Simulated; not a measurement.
# As4BrO6KSi2Se, a composed functional: a self-consistent calculation at fixed positions

Program: an electronic-structure code (development build), plane waves with its own PAW datasets. The cell is a stack of two films. It was generated, and needn't be a real material.

## Input

Lengths are in Å, energies in eV and positions fractional. Keys for the starting density, mixing and convergence are left out.

```yaml
crystal:
  lattice:
    - [4.890279, -0.069606, 0.003929]
    - [2.505418, -4.265303, 0.002811]
    - [0.010858, -0.002702, 13.604872]
  atoms:
    - { symbol: As, position: [0.490144, 0.115176, 0.435772] }
    - { symbol: As, position: [0.818335, 0.446447, 0.43731] }
    - { symbol: As, position: [0.486194, 0.120626, 0.138805] }
    - { symbol: As, position: [0.816982, 0.443508, 0.143606] }
    - { symbol: Br, position: [0.150436, 0.79363, 0.290178] }
    - { symbol: O, position: [0.6618, 0.270571, 0.512087] }
    - { symbol: O, position: [0.147593, 0.28913, 0.514096] }
    - { symbol: O, position: [0.645853, 0.790832, 0.515025] }
    - { symbol: O, position: [0.646439, 0.791213, 0.064859] }
    - { symbol: O, position: [0.146099, 0.288664, 0.062205] }
    - { symbol: O, position: [0.654606, 0.276983, 0.06441] }
    - { symbol: K, position: [0.154701, 0.77468, 0.642495] }
    - { symbol: Si, position: [0.278786, 0.508316, 0.934513] }
    - { symbol: Si, position: [0.618166, 0.841144, 0.803589] }
    - { symbol: Se, position: [0.946209, 0.172516, 0.869058] }
kpoints:
  mp_grid: { grid: [4, 4, 2], shift: [0.5, 0.0, 0.5] }
magnetization:
  spin_polarized: false
scf:
  occupations: { method: fermi_dirac, width: 0.0335 }
  lower_state_search: "off"
hamiltonian:
  pseudopotentials: { kind: paw }
  xc: { exchange: r2scan, correlation: pbe }
basis:
  ecutwfc: 500
```

## Result

- Free energy: -33952.1994 eV per cell, -2263.4800 eV per atom (its zero depends on the PAW datasets)
- Energy extrapolated to zero smearing: -33952.1897 eV per cell
- Valence electrons: 136
- k-points at the start of the run: 16
- Spin: not polarised

Electrons near each atom are the smooth valence density's integral over a sphere (radii in Å: As 1.40, Br 1.40, O 0.95, K 1.40, Si 1.40, Se 1.40). The spheres may overlap, only waves up to 11 Å⁻¹ are summed, and the values aren't ionic charges.

| Atom | Electrons |
|---|---|
| As 1 | 15.52 |
| As 2 | 15.52 |
| As 3 | 15.77 |
| As 4 | 15.26 |
| Br 5 | 6.09 |
| O 6 | 5.92 |
| O 7 | 5.92 |
| O 8 | 5.89 |
| O 9 | 5.88 |
| O 10 | 5.91 |
| O 11 | 5.93 |
| K 12 | 7.82 |
| Si 13 | 2.66 |
| Si 14 | 2.71 |
| Se 15 | 14.81 |

Long-wave Fourier components of the smooth valence density, as its integral over the cell times exp(-iG·r), in electrons:

| h k l | d, Å | Re | Im |
|---|---|---|---|
| 0 0 1 | 13.605 | -1.56 | -22.6 |
| 0 0 2 | 6.802 | 33.6 | -8.06 |
| 0 0 3 | 4.535 | -41.9 | -28.5 |
| 1 1 0 | 4.286 | -12.2 | -15.9 |
| 0 1 0 | 4.229 | 1.41 | -33.1 |
| 1 0 0 | 4.181 | -2.83 | 23.2 |
| 1 1 1 | 4.090 | 4.86 | 13.9 |
| 1 1 -1 | 4.086 | 5.33 | -23.5 |
| 0 1 1 | 4.039 | -6.83 | -1.11 |
| 0 1 -1 | 4.038 | 12.0 | -15.9 |
| 1 0 1 | 3.998 | 16.0 | 18.6 |
| 1 0 -1 | 3.995 | -3.26 | -14.3 |
| 1 1 2 | 3.629 | -9.74 | 6.74 |
| 1 1 -2 | 3.624 | -22.7 | -15.7 |

This state isn't known to be the ground state.
